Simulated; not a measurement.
# O6Yb2CuTe, PBE: a self-consistent calculation at fixed positions

Program: an electronic-structure code (development build), plane waves with its own PAW datasets. The cell is a known structure type with other elements put in, then strained and with its atoms displaced. It was generated, and needn't be a real material.

## Input

Lengths are in Å, energies in eV and positions fractional. Keys for the starting density, mixing and convergence are left out.

```yaml
crystal:
  lattice:
    - [0.066808, 5.080091, 0.096585]
    - [5.03716, 0.066808, 0.002744]
    - [2.549845, 2.498163, -3.875338]
  atoms:
    - { symbol: O, position: [0.2257, 0.287365, 0.022889] }
    - { symbol: O, position: [0.317365, 0.817034, 0.961697] }
    - { symbol: O, position: [0.79138, 0.691884, 0.02022] }
    - { symbol: O, position: [0.695528, 0.183883, 0.99537] }
    - { symbol: O, position: [0.253568, 0.257065, 0.436876] }
    - { symbol: O, position: [0.736556, 0.744674, 0.555273] }
    - { symbol: Yb, position: [0.755, 0.247811, 0.503192] }
    - { symbol: Yb, position: [0.238335, 0.72429, 0.516288] }
    - { symbol: Cu, position: [0.996505, 0.00325, 0.001572] }
    - { symbol: Te, position: [0.493218, 0.544047, 0.971921] }
kpoints:
  mp_grid: { grid: [4, 4, 5], shift: [0.5, 0.0, 0.5] }
magnetization:
  spin_polarized: false
scf:
  occupations: { method: fermi_dirac }
  lower_state_search: "off"
hamiltonian:
  pseudopotentials: { kind: paw }
  xc: pbe
basis:
  ecutwfc: 420
```

## Result

- Free energy: -44594.9752 eV per cell, -4459.4975 eV per atom (its zero depends on the PAW datasets)
- Energy extrapolated to zero smearing: -44594.8258 eV per cell
- Valence electrons: 119
- k-points at the start of the run: 40
- Spin: not polarised

Electrons near each atom are the smooth valence density's integral over a sphere (radii in Å: O 0.95, Yb 1.40, Cu 1.40, Te 1.40). The spheres may overlap, only waves up to 11 Å⁻¹ are summed, and the values aren't ionic charges.

| Atom | Electrons |
|---|---|
| O 1 | 6.00 |
| O 2 | 6.18 |
| O 3 | 5.90 |
| O 4 | 5.85 |
| O 5 | 5.87 |
| O 6 | 6.07 |
| Yb 7 | 22.27 |
| Yb 8 | 22.16 |
| Cu 9 | 20.16 |
| Te 10 | 17.79 |

Long-wave Fourier components of the smooth valence density, as its integral over the cell times exp(-iG·r), in electrons:

| h k l | d, Å | Re | Im |
|---|---|---|---|
| 1 0 0 | 4.338 | 4.43 | -0.04 |
| 0 1 0 | 4.239 | 3.14 | 2.20 |
| 0 1 1 | 4.237 | 2.68 | 1.26 |
| 1 0 1 | 4.189 | 0.53 | -3.01 |
| 0 0 1 | 3.923 | 0.25 | 3.85 |
| 1 1 1 | 3.623 | -2.68 | -0.04 |
| 1 -1 0 | 3.529 | -1.96 | 6.05 |
| 1 1 0 | 2.699 | 41.4 | 0.82 |
| 1 -1 -1 | 2.659 | 43.8 | 3.19 |
| 1 1 2 | 2.626 | 44.3 | 3.47 |
| 1 -1 1 | 2.590 | 41.5 | -2.59 |
| 2 0 1 | 2.538 | 44.9 | 4.05 |
| 0 2 1 | 2.518 | 45.0 | -0.88 |
| 1 0 -1 | 2.362 | 4.12 | 1.88 |

This state isn't known to be the ground state.
